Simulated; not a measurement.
# Ga9, PBE: a self-consistent calculation at fixed positions

Program: an electronic-structure code (development build), plane waves with its own PAW datasets. The cell is a slab in vacuum. It was generated, and needn't be a real material.

## Input

Lengths are in Å, energies in eV and positions fractional. Keys for the starting density, mixing and convergence are left out.

```yaml
crystal:
  lattice:
    - [2.855537, 0.0, 0.0]
    - [1.459695, 2.63548, 0.0]
    - [0.0, 0.0, 35.033105]
  atoms:
    - { symbol: Ga, position: [0.150987, 0.167757, 0.031721] }
    - { symbol: Ga, position: [0.450317, 0.600799, 0.104411] }
    - { symbol: Ga, position: [0.83261, 0.956684, 0.173224] }
    - { symbol: Ga, position: [0.135809, 0.359407, 0.247335] }
    - { symbol: Ga, position: [0.417431, 0.692458, 0.316228] }
    - { symbol: Ga, position: [0.776571, 0.104748, 0.387699] }
    - { symbol: Ga, position: [0.089866, 0.447279, 0.456015] }
    - { symbol: Ga, position: [0.338423, 0.902469, 0.53135] }
    - { symbol: Ga, position: [0.781313, 0.20339, 0.596792] }
kpoints:
  mp_grid: { grid: [7, 7, 1], shift: [0.0, 0.0, 0.0] }
magnetization:
  spin_polarized: false
scf:
  occupations: { method: fermi_dirac }
  lower_state_search: "off"
hamiltonian:
  pseudopotentials: { kind: paw }
  xc: pbe
basis:
  ecutwfc: 420
```

## Result

- Free energy: -34046.4986 eV per cell, -3782.9443 eV per atom (its zero depends on the PAW datasets)
- Energy extrapolated to zero smearing: -34046.4338 eV per cell
- Valence electrons: 117
- k-points at the start of the run: 25
- Spin: not polarised

Electrons near each atom are the smooth valence density's integral over a sphere (radii in Å: Ga 1.40). The spheres may overlap, only waves up to 11 Å⁻¹ are summed, and the values aren't ionic charges.

| Atom | Electrons |
|---|---|
| Ga 1 | 11.75 |
| Ga 2 | 11.84 |
| Ga 3 | 11.83 |
| Ga 4 | 11.84 |
| Ga 5 | 11.84 |
| Ga 6 | 11.84 |
| Ga 7 | 11.82 |
| Ga 8 | 11.88 |
| Ga 9 | 11.82 |

Long-wave Fourier components of the smooth valence density, as its integral over the cell times exp(-iG·r), in electrons:

| h k l | d, Å | Re | Im |
|---|---|---|---|
| 0 0 1 | 35.033 | -21.7 | -48.7 |
| 0 0 2 | 17.517 | 15.6 | -16.4 |
| 0 0 3 | 11.678 | -4.93 | -1.43 |
| 0 0 4 | 8.758 | -2.12 | -16.7 |
| 0 0 5 | 7.007 | 7.29 | -1.61 |
| 0 0 6 | 5.839 | -6.99 | -3.38 |
| 0 0 7 | 5.005 | 8.67 | -9.14 |
| 0 0 8 | 4.379 | 0.99 | -3.03 |
| 0 0 9 | 3.893 | -2.04 | -8.49 |
| 0 0 10 | 3.503 | 3.50 | -8.47 |
| 0 0 11 | 3.185 | 1.98 | -0.79 |
| 0 0 12 | 2.919 | -3.19 | -17.0 |
| 0 0 13 | 2.695 | 19.1 | -18.6 |
| 0 1 0 | 2.635 | 5.15 | -9.74 |

This state isn't known to be the ground state.
